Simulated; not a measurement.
# AuSi6, PBE0: a self-consistent calculation at fixed positions

Program: an electronic-structure code (development build), plane waves with its own PAW datasets. The cell is a known structure type with other elements put in, then strained and with its atoms displaced. It was generated, and needn't be a real material.

## Input

Lengths are in Å, energies in eV and positions fractional. Keys for the starting density, mixing and convergence are left out.

```yaml
crystal:
  lattice:
    - [4.898926, -0.04188, 0.053255]
    - [-0.04188, 4.760508, 0.001596]
    - [0.053255, 0.001596, 4.889002]
  atoms:
    - { symbol: Au, position: [0.494286, 0.490576, 0.50339] }
    - { symbol: Si, position: [0.283293, 0.986951, 0.995889] }
    - { symbol: Si, position: [0.027378, 0.28418, 0.980093] }
    - { symbol: Si, position: [0.690577, 0.000961, 0.005355] }
    - { symbol: Si, position: [0.996002, 0.668854, 0.00884] }
    - { symbol: Si, position: [0.054692, 0.003931, 0.283983] }
    - { symbol: Si, position: [0.022841, 0.014072, 0.710777] }
kpoints:
  mp_grid: { grid: [2, 3, 2], shift: [0, 0, 0] }
magnetization:
  spin_polarized: false
scf:
  occupations: { method: fermi_dirac }
hamiltonian:
  pseudopotentials: { kind: paw }
  xc: pbe0
basis:
  ecutwfc: 420
```

## Result

The hybrid ran on the mesh above. Its free energy and density were then corrected to a 4×4×4 mesh, by adding the change that a PBE run showed between the two meshes.

- Free energy: -16946.2557 eV per cell, -2420.8937 eV per atom (its zero depends on the PAW datasets)
- Valence electrons: 43
- k-points at the start of the run: 8
- Spin: not polarised

Electrons near each atom are the smooth valence density's integral over a sphere (radii in Å: Au 1.40, Si 1.40). The spheres may overlap, only waves up to 11 Å⁻¹ are summed, and the values aren't ionic charges.

| Atom | Electrons |
|---|---|
| Au 1 | 17.69 |
| Si 2 | 5.64 |
| Si 3 | 5.55 |
| Si 4 | 4.45 |
| Si 5 | 4.79 |
| Si 6 | 4.99 |
| Si 7 | 5.03 |

Long-wave Fourier components of the smooth valence density, as its integral over the cell times exp(-iG·r), in electrons:

| h k l | d, Å | Re | Im |
|---|---|---|---|
| 1 0 0 | 4.897 | -7.34 | -2.32 |
| 0 0 1 | 4.888 | -6.81 | 0.48 |
| 0 1 0 | 4.760 | -7.53 | -1.32 |
| 1 0 1 | 3.498 | 14.9 | 0.16 |
| 1 -1 0 | 3.443 | 14.5 | -0.80 |
| 1 0 -1 | 3.423 | 15.0 | 0.31 |
| 0 1 1 | 3.412 | 14.9 | 0.44 |
| 0 1 -1 | 3.409 | 14.1 | 1.04 |
| 1 1 0 | 3.384 | 13.9 | 0.01 |
| 1 -1 1 | 2.835 | -12.8 | 0.66 |
| 1 1 1 | 2.803 | -12.3 | -0.95 |
| 1 -1 -1 | 2.796 | -11.8 | 0.01 |
| 1 1 -1 | 2.762 | -12.2 | -1.46 |
| 2 0 0 | 2.449 | 10.7 | -0.23 |

This state isn't known to be the ground state.
